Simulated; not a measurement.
# Fe3CoBa2P4, PBE: a self-consistent calculation at fixed positions

Program: an electronic-structure code (development build), plane waves with its own PAW datasets. The cell is a crystal's, with a point defect. It was generated, and needn't be a real material.

## Input

Lengths are in Å, energies in eV and positions fractional. Keys for the starting density, mixing and convergence are left out.

```yaml
crystal:
  lattice:
    - [0.019392, 7.766713, 0.066529]
    - [3.680651, 0.009696, -0.11318]
    - [2.028531, 1.892636, -6.070929]
  atoms:
    - { symbol: Fe, position: [0.379228, 0.261378, 0.499838] }
    - { symbol: Co, position: [0.877701, 0.234264, 0.498916] }
    - { symbol: Fe, position: [0.114079, 0.755916, 0.525239] }
    - { symbol: Fe, position: [0.622602, 0.742524, 0.519465] }
    - { symbol: Ba, position: [0.002361, 0.992862, 0.001163] }
    - { symbol: Ba, position: [0.495327, 0.977002, 0.003799] }
    - { symbol: P, position: [0.181102, 0.334314, 0.310111] }
    - { symbol: P, position: [0.684501, 0.372173, 0.318791] }
    - { symbol: P, position: [0.335744, 0.685109, 0.679497] }
    - { symbol: P, position: [0.824445, 0.663886, 0.699802] }
kpoints:
  mp_grid: { grid: [3, 5, 3], shift: [0.0, 0.0, 0.0] }
magnetization:
  spin_polarized: false
scf:
  occupations: { method: fermi_dirac }
  lower_state_search: "off"
hamiltonian:
  pseudopotentials: { kind: paw }
  xc: pbe
basis:
  ecutwfc: 420
```

## Result

- Free energy: -33497.1523 eV per cell, -3349.7152 eV per atom (its zero depends on the PAW datasets)
- Energy extrapolated to zero smearing: -33497.0728 eV per cell
- Valence electrons: 105
- k-points at the start of the run: 23
- Spin: not polarised

Electrons near each atom are the smooth valence density's integral over a sphere (radii in Å: Fe 1.40, Co 1.39, Ba 1.40, P 1.39). The spheres may overlap, only waves up to 11 Å⁻¹ are summed, and the values aren't ionic charges.

| Atom | Electrons |
|---|---|
| Fe 1 | 16.50 |
| Co 2 | 17.41 |
| Fe 3 | 16.39 |
| Fe 4 | 16.49 |
| Ba 5 | 7.44 |
| Ba 6 | 7.45 |
| P 7 | 5.05 |
| P 8 | 5.15 |
| P 9 | 5.37 |
| P 10 | 5.24 |

Long-wave Fourier components of the smooth valence density, as its integral over the cell times exp(-iG·r), in electrons:

| h k l | d, Å | Re | Im |
|---|---|---|---|
| 1 0 0 | 7.430 | 1.00 | 1.23 |
| 0 0 1 | 6.022 | -50.5 | 3.81 |
| 1 0 1 | 5.533 | -0.75 | -1.33 |
| 1 0 -1 | 4.127 | -0.91 | -1.78 |
| 2 0 0 | 3.715 | 6.55 | 1.87 |
| 2 0 1 | 3.676 | 4.59 | -0.66 |
| 0 1 1 | 3.577 | -0.65 | 2.54 |
| 0 1 0 | 3.457 | 3.97 | 0.27 |
| 1 1 1 | 3.320 | -3.34 | -0.29 |
| 1 -1 0 | 3.256 | 2.28 | 0.98 |
| 1 -1 -1 | 3.134 | -2.36 | -0.48 |
| 1 0 2 | 3.126 | -0.16 | 0.84 |
| 1 1 0 | 3.025 | 2.57 | -0.86 |
| 0 0 2 | 3.011 | 47.7 | -6.25 |

This state isn't known to be the ground state.
